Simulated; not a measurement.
# Ni2Yb2In4, PBE: a self-consistent calculation at fixed positions

Program: an electronic-structure code (development build), plane waves with its own PAW datasets. The cell matches entry 1537001 of the Crystallography Open Database, at 0.993 times its volume per atom.

## Input

Lengths are in Å, energies in eV and positions fractional. Keys for the starting density, mixing and convergence are left out.

```yaml
crystal:
  lattice:
    - [2.1479583, 5.15206754, 0.0]
    - [2.1479583, -5.15206754, 0.0]
    - [0.0, 0.0, -7.5620182]
  atoms:
    - { symbol: Ni, position: [0.78122, 0.21878, 0.75] }
    - { symbol: Ni, position: [0.21878, 0.78122, 0.25] }
    - { symbol: Yb, position: [0.06221, 0.93779, 0.75] }
    - { symbol: Yb, position: [0.93779, 0.06221, 0.25] }
    - { symbol: In, position: [0.35197, 0.64803, 0.94763] }
    - { symbol: In, position: [0.64803, 0.35197, 0.44763] }
    - { symbol: In, position: [0.64803, 0.35197, 0.05237] }
    - { symbol: In, position: [0.35197, 0.64803, 0.55237] }
kpoints:
  mp_grid: { grid: [5, 5, 3], shift: [0.5, 0.5, 0.5] }
magnetization:
  spin_polarized: true
scf:
  occupations: { method: fermi_dirac }
hamiltonian:
  pseudopotentials: { kind: paw }
  xc: pbe
basis:
  ecutwfc: 420
```

## Result

- Free energy: -61664.0636 eV per cell, -7708.0080 eV per atom (its zero depends on the PAW datasets)
- Energy extrapolated to zero smearing: -61663.9071 eV per cell
- Valence electrons: 136
- k-points at the start of the run: 18
- Spin: collinear, with every site's spin moment under 0.01 μB

Electrons near each atom are the smooth valence density's integral over a sphere (radii in Å: Ni 1.38, Yb 1.40, In 1.40). The spheres may overlap, only waves up to 11 Å⁻¹ are summed, and the values aren't ionic charges.

| Atom | Electrons |
|---|---|
| Ni 1 | 17.65 |
| Ni 2 | 17.65 |
| Yb 3 | 22.02 |
| Yb 4 | 22.02 |
| In 5 | 11.59 |
| In 6 | 11.59 |
| In 7 | 11.59 |
| In 8 | 11.59 |

Long-wave Fourier components of the smooth valence density, as its integral over the cell times exp(-iG·r), in electrons:

| h k l | d, Å | Re | Im |
|---|---|---|---|
| 1 -1 0 | 5.152 | -12.9 | 0.00 |
| 1 -1 1 | 4.258 | 3.42 | 0.00 |
| 1 -1 -1 | 4.258 | -3.42 | 0.00 |
| 1 0 0 | 3.965 | 18.6 | 0.00 |
| 0 1 0 | 3.965 | 18.6 | 0.00 |
| 0 0 2 | 3.781 | -38.5 | 0.00 |
| 0 1 1 | 3.512 | 6.24 | 0.00 |
| 0 1 -1 | 3.512 | -6.24 | 0.00 |
| 1 0 1 | 3.512 | -6.24 | 0.00 |
| 1 0 -1 | 3.512 | 6.24 | 0.00 |
| 1 -1 2 | 3.048 | -5.00 | 0.00 |
| 1 -1 -2 | 3.048 | -5.00 | 0.00 |
| 0 1 2 | 2.736 | -46.9 | 0.00 |
| 0 1 -2 | 2.736 | -46.9 | 0.00 |

This state isn't known to be the ground state.
